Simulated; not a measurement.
# W2F6, PBE with spin-orbit coupling: a self-consistent calculation at fixed positions

Program: an electronic-structure code (development build), plane waves with its own PAW datasets. The cell is a known structure type with other elements put in, then strained and with its atoms displaced. It was generated, and needn't be a real material.

## Input

Lengths are in Å, energies in eV and positions fractional. Keys for the starting density, mixing and convergence are left out.

```yaml
crystal:
  lattice:
    - [5.376025, 0.03667, 0.010198]
    - [-2.656255, 4.420007, 0.063034]
    - [-2.668588, 1.529298, 4.545666]
  atoms:
    - { symbol: W, position: [0.003742, 0.985133, 0.004612], spin: 1, spin_axis: [0.85799, 0.39765, 0.32515] }
    - { symbol: W, position: [0.500009, 0.48608, 0.507253], spin: 1, spin_axis: [0.85799, 0.39765, 0.32515] }
    - { symbol: F, position: [0.648606, 0.748299, 0.747286] }
    - { symbol: F, position: [0.261078, 0.156705, 0.747834] }
    - { symbol: F, position: [0.839222, 0.348307, 0.751919] }
    - { symbol: F, position: [0.354599, 0.248488, 0.252736] }
    - { symbol: F, position: [0.758806, 0.84857, 0.257363] }
    - { symbol: F, position: [0.157408, 0.664335, 0.245866] }
kpoints:
  mp_grid: { grid: [4, 4, 4], shift: [0.0, 0.0, 0.5] }
magnetization:
  noncollinear: true
  spin_orbit: true
scf:
  occupations: { method: fermi_dirac }
hamiltonian:
  pseudopotentials: { kind: paw_fr }
  xc: pbe
basis:
  ecutwfc: 420
```

## Result

- Free energy: -25665.6568 eV per cell, -3208.2071 eV per atom (its zero depends on the PAW datasets)
- Energy extrapolated to zero smearing: -25665.6557 eV per cell
- Valence electrons: 70
- k-points at the start of the run: 64
- Spin: spinor wavefunctions
- Total spin moment of the cell: about (0.3, 0.0, 0.0) μB

Electrons near each atom are the smooth valence density's integral over a sphere (radii in Å: W 1.40, F 0.96). The spheres may overlap, only waves up to 11 Å⁻¹ are summed, and the values aren't ionic charges. The spin moments are the program's own, under a smooth weight round each atom that overlaps its neighbours', so an atom can show some of a neighbour's spin and they needn't add up to the total.

| Atom | Electrons | Spin moment (x, y, z), μB |
|---|---|---|
| W 1 | 13.23 | 0.22, -1.46, 0.46 |
| W 2 | 13.39 | -0.03, 1.48, -0.46 |
| F 3 | 6.83 | 0.02, 0.00, 0.00 |
| F 4 | 6.86 | 0.02, 0.08, -0.03 |
| F 5 | 6.84 | 0.02, 0.06, -0.01 |
| F 6 | 6.83 | 0.02, 0.04, -0.01 |
| F 7 | 6.81 | 0.02, 0.01, -0.01 |
| F 8 | 6.88 | 0.04, -0.11, 0.04 |

Long-wave Fourier components of the smooth valence density, as its integral over the cell times exp(-iG·r), in electrons:

| h k l | d, Å | Re | Im |
|---|---|---|---|
| 0 0 1 | 4.527 | -0.35 | 0.17 |
| 1 0 0 | 4.404 | -0.88 | -0.05 |
| 1 -1 -1 | 4.348 | -0.45 | -0.36 |
| 0 1 0 | 4.180 | 0.25 | 0.21 |
| 1 0 -1 | 3.790 | 26.0 | 0.94 |
| 1 -1 0 | 3.769 | 25.3 | -3.06 |
| 0 1 1 | 3.767 | 25.5 | 0.17 |
| 1 0 1 | 2.762 | 6.96 | -1.54 |
| 1 -1 -2 | 2.742 | 7.04 | 0.27 |
| 2 -1 -1 | 2.688 | -0.91 | -0.82 |
| 0 1 -1 | 2.657 | 5.66 | 2.16 |
| 1 1 0 | 2.607 | 0.28 | 1.53 |
| 1 -2 -1 | 2.576 | -0.87 | -2.40 |
| 0 1 2 | 2.348 | -0.02 | 0.36 |

This state isn't known to be the ground state.
